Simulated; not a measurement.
# CONH4, r2SCAN50: a self-consistent calculation at fixed positions

Program: an electronic-structure code (development build), plane waves with its own PAW datasets. The system is an isolated atom, molecule or cluster in a periodic box.

## Input

Lengths are in Å, energies in eV and positions fractional. Keys for the starting density, mixing and convergence are left out.

```yaml
crystal:
  lattice:
    - [12.797377, 0.0, 0.0]
    - [0.0, 11.668171, 0.0]
    - [0.0, 0.0, 11.244742]
  atoms:
    - { symbol: C, position: [0.552562487, 0.534496026, 0.558942132], spin: 1.0 }
    - { symbol: O, position: [0.513946358, 0.477084227, 0.460520031] }
    - { symbol: "N", position: [0.419752849, 0.445594597, 0.484770359] }
    - { symbol: H, position: [0.509011595, 0.612552613, 0.573365613] }
    - { symbol: H, position: [0.628835596, 0.565267482, 0.54750472] }
    - { symbol: H, position: [0.371164404, 0.512601745, 0.466997578] }
    - { symbol: H, position: [0.395850459, 0.387447387, 0.426634387] }
kpoints:
  mp_grid: { grid: [1, 1, 1], shift: [0, 0, 0] }
magnetization:
  spin_polarized: true
scf:
  occupations: { method: gaussian, width: 0.0152 }
hamiltonian:
  pseudopotentials: { kind: paw }
  xc: r2scan50
basis:
  ecutwfc: 500
```

## Result

- Free energy: -1263.1037 eV per cell, -180.4434 eV per atom (its zero depends on the PAW datasets)
- Valence electrons: 19
- k-points at the start of the run: 1
- Spin: collinear
- Total spin moment of the cell: about 1.0 μB

Electrons near each atom are the smooth valence density's integral over a sphere (radii in Å: C 1.06, O 0.95, N 1.02, H 0.66). The spheres may overlap, only waves up to 11 Å⁻¹ are summed, and the values aren't ionic charges. The spin moments are the program's own, from other spheres that don't overlap.

| Atom | Electrons | Spin moment, μB |
|---|---|---|
| C 1 | 4.54 | 0.16 |
| O 2 | 6.20 | 0.08 |
| N 3 | 5.89 | 0.00 |
| H 4 | 0.90 | 0.01 |
| H 5 | 0.94 | 0.00 |
| H 6 | 0.99 | 0.00 |
| H 7 | 1.03 | 0.00 |

Long-wave Fourier components of the smooth valence density, as its integral over the cell times exp(-iG·r), in electrons:

| h k l | d, Å | Re | Im |
|---|---|---|---|
| 1 0 0 | 12.797 | -17.0 | -1.06 |
| 0 1 0 | 11.668 | -17.5 | -1.28 |
| 0 0 1 | 11.245 | -17.7 | -0.33 |
| 1 1 0 | 8.622 | 14.1 | 1.98 |
| 1 -1 0 | 8.622 | 17.2 | -0.22 |
| 1 0 1 | 8.447 | 14.7 | 1.42 |
| 1 0 -1 | 8.447 | 16.8 | 0.77 |
| 0 1 1 | 8.097 | 15.1 | 1.67 |
| 0 1 -1 | 8.097 | 17.5 | 0.92 |
| 1 1 1 | 6.842 | -11.1 | -2.45 |
| 1 1 -1 | 6.842 | -15.1 | -1.64 |
| 1 -1 1 | 6.842 | -16.1 | -0.16 |
| 1 -1 -1 | 6.842 | -15.9 | 0.55 |
| 2 0 0 | 6.399 | 11.9 | 1.40 |

This state isn't known to be the ground state.
